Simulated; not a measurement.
# Si4Pb4, PBE with spin-orbit coupling: a self-consistent calculation at fixed positions

Program: an electronic-structure code (development build), plane waves with its own PAW datasets. The cell is a known structure type with other elements put in, then strained and with its atoms displaced. It was generated, and needn't be a real material.

## Input

Lengths are in Å, energies in eV and positions fractional. Keys for the starting density, mixing and convergence are left out.

```yaml
crystal:
  lattice:
    - [7.959836, 0.142332, 0.076485]
    - [0.070016, 4.224752, -0.189505]
    - [0.055571, -0.279896, 6.223219]
  atoms:
    - { symbol: Si, position: [0.043329, 0.254383, 0.633019] }
    - { symbol: Si, position: [0.458872, 0.750522, 0.133319] }
    - { symbol: Si, position: [0.535948, 0.249988, 0.864363] }
    - { symbol: Si, position: [0.962938, 0.749264, 0.374089] }
    - { symbol: Pb, position: [0.18066, 0.26109, 0.112827] }
    - { symbol: Pb, position: [0.321152, 0.728051, 0.625499] }
    - { symbol: Pb, position: [0.660551, 0.257485, 0.38348] }
    - { symbol: Pb, position: [0.824791, 0.745889, 0.878682] }
kpoints:
  mp_grid: { grid: [3, 4, 3], shift: [0.0, 0.0, 0.0] }
magnetization:
  noncollinear: true
  spin_orbit: true
scf:
  occupations: { method: fermi_dirac }
hamiltonian:
  pseudopotentials: { kind: paw_fr }
  xc: pbe
basis:
  ecutwfc: 420
```

## Result

- Free energy: -50320.1024 eV per cell, -6290.0128 eV per atom (its zero depends on the PAW datasets)
- Energy extrapolated to zero smearing: -50320.0361 eV per cell
- Valence electrons: 72
- k-points at the start of the run: 19
- Spin: spinor wavefunctions, with every site's spin moment under 0.01 μB

Electrons near each atom are the smooth valence density's integral over a sphere (radii in Å: Si 1.40, Pb 1.40). The spheres may overlap, only waves up to 11 Å⁻¹ are summed, and the values aren't ionic charges.

| Atom | Electrons |
|---|---|
| Si 1 | 2.98 |
| Si 2 | 2.98 |
| Si 3 | 2.98 |
| Si 4 | 2.94 |
| Pb 5 | 11.97 |
| Pb 6 | 11.98 |
| Pb 7 | 11.96 |
| Pb 8 | 11.96 |

Long-wave Fourier components of the smooth valence density, as its integral over the cell times exp(-iG·r), in electrons:

| h k l | d, Å | Re | Im |
|---|---|---|---|
| 1 0 0 | 7.955 | -1.15 | -1.12 |
| 0 0 1 | 6.203 | 0.26 | 1.07 |
| 1 0 1 | 4.942 | 8.00 | 0.55 |
| 1 0 -1 | 4.843 | 7.98 | -1.36 |
| 0 1 0 | 4.210 | -2.81 | -0.07 |
| 2 0 0 | 3.978 | -15.1 | -0.78 |
| 1 1 0 | 3.777 | -0.22 | 2.41 |
| 1 -1 0 | 3.667 | 0.88 | -0.11 |
| 0 1 -1 | 3.639 | 19.8 | 0.44 |
| 2 0 1 | 3.381 | -17.9 | -0.01 |
| 0 1 1 | 3.346 | -17.9 | -0.29 |
| 1 1 -1 | 3.333 | -21.3 | -1.55 |
| 2 0 -1 | 3.317 | 15.1 | 2.26 |
| 1 -1 1 | 3.286 | 18.5 | 0.55 |

This state isn't known to be the ground state.
